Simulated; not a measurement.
# Ba2F6Ru2, PBE: a self-consistent calculation at fixed positions

Program: an electronic-structure code (development build), plane waves with its own PAW datasets. The cell is a known structure type with other elements put in, then strained and with its atoms displaced. It was generated, and needn't be a real material.

## Input

Lengths are in Å, energies in eV and positions fractional. Keys for the starting density, mixing and convergence are left out.

```yaml
crystal:
  lattice:
    - [5.995435, 0.036876, 0.002306]
    - [-2.965782, 5.159194, -0.009086]
    - [0.001969, -0.007821, 5.097616]
  atoms:
    - { symbol: Ba, position: [0.334831, 0.667854, 0.255269] }
    - { symbol: Ba, position: [0.662205, 0.320333, 0.756764] }
    - { symbol: F, position: [0.145909, 0.843781, 0.726874] }
    - { symbol: F, position: [0.287174, 0.157751, 0.22446] }
    - { symbol: F, position: [0.158488, 0.303852, 0.722479] }
    - { symbol: F, position: [0.843071, 0.148084, 0.22712] }
    - { symbol: F, position: [0.693471, 0.83882, 0.720905] }
    - { symbol: F, position: [0.850028, 0.706525, 0.225945] }
    - { symbol: Ru, position: [0.011309, 0.002667, 0.022713] }
    - { symbol: Ru, position: [0.006972, 0.010392, 0.512041] }
kpoints:
  mp_grid: { grid: [4, 4, 4], shift: [0.0, 0.0, 0.5] }
magnetization:
  spin_polarized: false
scf:
  occupations: { method: fermi_dirac }
  lower_state_search: "off"
hamiltonian:
  pseudopotentials: { kind: paw }
  xc: pbe
basis:
  ecutwfc: 420
```

## Result

- Free energy: -28502.1258 eV per cell, -2850.2126 eV per atom (its zero depends on the PAW datasets)
- Energy extrapolated to zero smearing: -28501.9644 eV per cell
- Valence electrons: 94
- k-points at the start of the run: 32
- Spin: not polarised

Electrons near each atom are the smooth valence density's integral over a sphere (radii in Å: Ba 1.40, F 0.96, Ru 1.40). The spheres may overlap, only waves up to 11 Å⁻¹ are summed, and the values aren't ionic charges.

| Atom | Electrons |
|---|---|
| Ba 1 | 7.36 |
| Ba 2 | 7.36 |
| F 3 | 6.77 |
| F 4 | 6.88 |
| F 5 | 6.80 |
| F 6 | 6.77 |
| F 7 | 6.75 |
| F 8 | 6.80 |
| Ru 9 | 16.36 |
| Ru 10 | 16.08 |

Long-wave Fourier components of the smooth valence density, as its integral over the cell times exp(-iG·r), in electrons:

| h k l | d, Å | Re | Im |
|---|---|---|---|
| 1 0 0 | 5.216 | 30.8 | -1.74 |
| 0 1 0 | 5.177 | 31.0 | -0.92 |
| 1 -1 0 | 5.161 | 31.6 | 0.20 |
| 0 0 1 | 5.098 | -0.34 | -0.89 |
| 1 0 -1 | 3.647 | -0.15 | 2.47 |
| 1 0 1 | 3.644 | 0.05 | -0.41 |
| 0 1 -1 | 3.638 | 0.13 | 0.09 |
| 1 -1 1 | 3.631 | 0.46 | -3.94 |
| 0 1 1 | 3.627 | -0.13 | -2.18 |
| 1 -1 -1 | 3.623 | -0.89 | -1.23 |
| 1 1 0 | 3.007 | 16.3 | -1.09 |
| 2 -1 0 | 2.998 | 16.6 | -3.35 |
| 1 -2 0 | 2.975 | 16.0 | 0.24 |
| 2 0 0 | 2.608 | -0.75 | -3.05 |

This state isn't known to be the ground state.
